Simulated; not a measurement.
# B12, PBE: a self-consistent calculation at fixed positions

Program: an electronic-structure code (development build), plane waves with its own PAW datasets. The cell is strained, with displaced atoms. It was generated, and needn't be a real material.

## Input

Lengths are in Å, energies in eV and positions fractional. Keys for the starting density, mixing and convergence are left out.

```yaml
crystal:
  lattice:
    - [4.92784, -0.127889, 0.101562]
    - [-2.574675, 4.234845, 0.05385]
    - [-2.414154, 1.557363, 4.311685]
  atoms:
    - { symbol: B, position: [0.010304, 0.993941, 0.662521] }
    - { symbol: B, position: [0.0255, 0.337021, 0.688528] }
    - { symbol: B, position: [0.656953, 0.988, 0.6936] }
    - { symbol: B, position: [0.97584, 0.995429, 0.31953] }
    - { symbol: B, position: [0.345608, 0.992641, 0.329808] }
    - { symbol: B, position: [0.993134, 0.648894, 0.331239] }
    - { symbol: B, position: [0.193318, 0.765645, 0.072275] }
    - { symbol: B, position: [0.224576, 0.380946, 0.052335] }
    - { symbol: B, position: [0.636589, 0.768723, 0.072666] }
    - { symbol: B, position: [0.766631, 0.207388, 0.93538] }
    - { symbol: B, position: [0.351992, 0.216962, 0.928588] }
    - { symbol: B, position: [0.782576, 0.635898, 0.94022] }
kpoints:
  mp_grid: { grid: [5, 5, 4], shift: [0.0, 0.0, 0.0] }
magnetization:
  spin_polarized: false
scf:
  occupations: { method: fermi_dirac }
  lower_state_search: "off"
hamiltonian:
  pseudopotentials: { kind: paw }
  xc: pbe
basis:
  ecutwfc: 420
```

## Result

- Free energy: -1869.6983 eV per cell, -155.8082 eV per atom (its zero depends on the PAW datasets)
- Energy extrapolated to zero smearing: -1869.6982 eV per cell
- Valence electrons: 36
- k-points at the start of the run: 51
- Spin: not polarised

Electrons near each atom are the smooth valence density's integral over a sphere (radii in Å: B 1.15). The spheres may overlap, only waves up to 11 Å⁻¹ are summed, and the values aren't ionic charges.

| Atom | Electrons |
|---|---|
| B 1 | 3.51 |
| B 2 | 3.76 |
| B 3 | 3.62 |
| B 4 | 3.58 |
| B 5 | 3.48 |
| B 6 | 3.75 |
| B 7 | 3.47 |
| B 8 | 3.42 |
| B 9 | 3.60 |
| B 10 | 3.32 |
| B 11 | 3.53 |
| B 12 | 3.57 |

Long-wave Fourier components of the smooth valence density, as its integral over the cell times exp(-iG·r), in electrons:

| h k l | d, Å | Re | Im |
|---|---|---|---|
| 0 0 1 | 4.321 | 5.56 | 0.12 |
| 1 -1 -1 | 4.101 | 5.33 | -0.20 |
| 1 0 0 | 4.014 | 4.90 | -0.03 |
| 0 1 0 | 3.906 | 4.28 | 0.51 |
| 1 -1 0 | 3.624 | 1.12 | 0.28 |
| 0 1 1 | 3.586 | 1.20 | 0.11 |
| 1 0 -1 | 3.396 | 0.31 | 0.36 |
| 1 0 1 | 2.631 | -4.09 | 0.02 |
| 1 -1 -2 | 2.583 | -3.54 | -0.08 |
| 0 1 -1 | 2.497 | -4.60 | -0.18 |
| 1 -2 -1 | 2.475 | -1.93 | -0.07 |
| 2 -1 -1 | 2.460 | -2.24 | -0.65 |
| 1 1 0 | 2.363 | -1.90 | 0.51 |
| 0 1 2 | 2.252 | -1.27 | 0.15 |

This state isn't known to be the ground state.
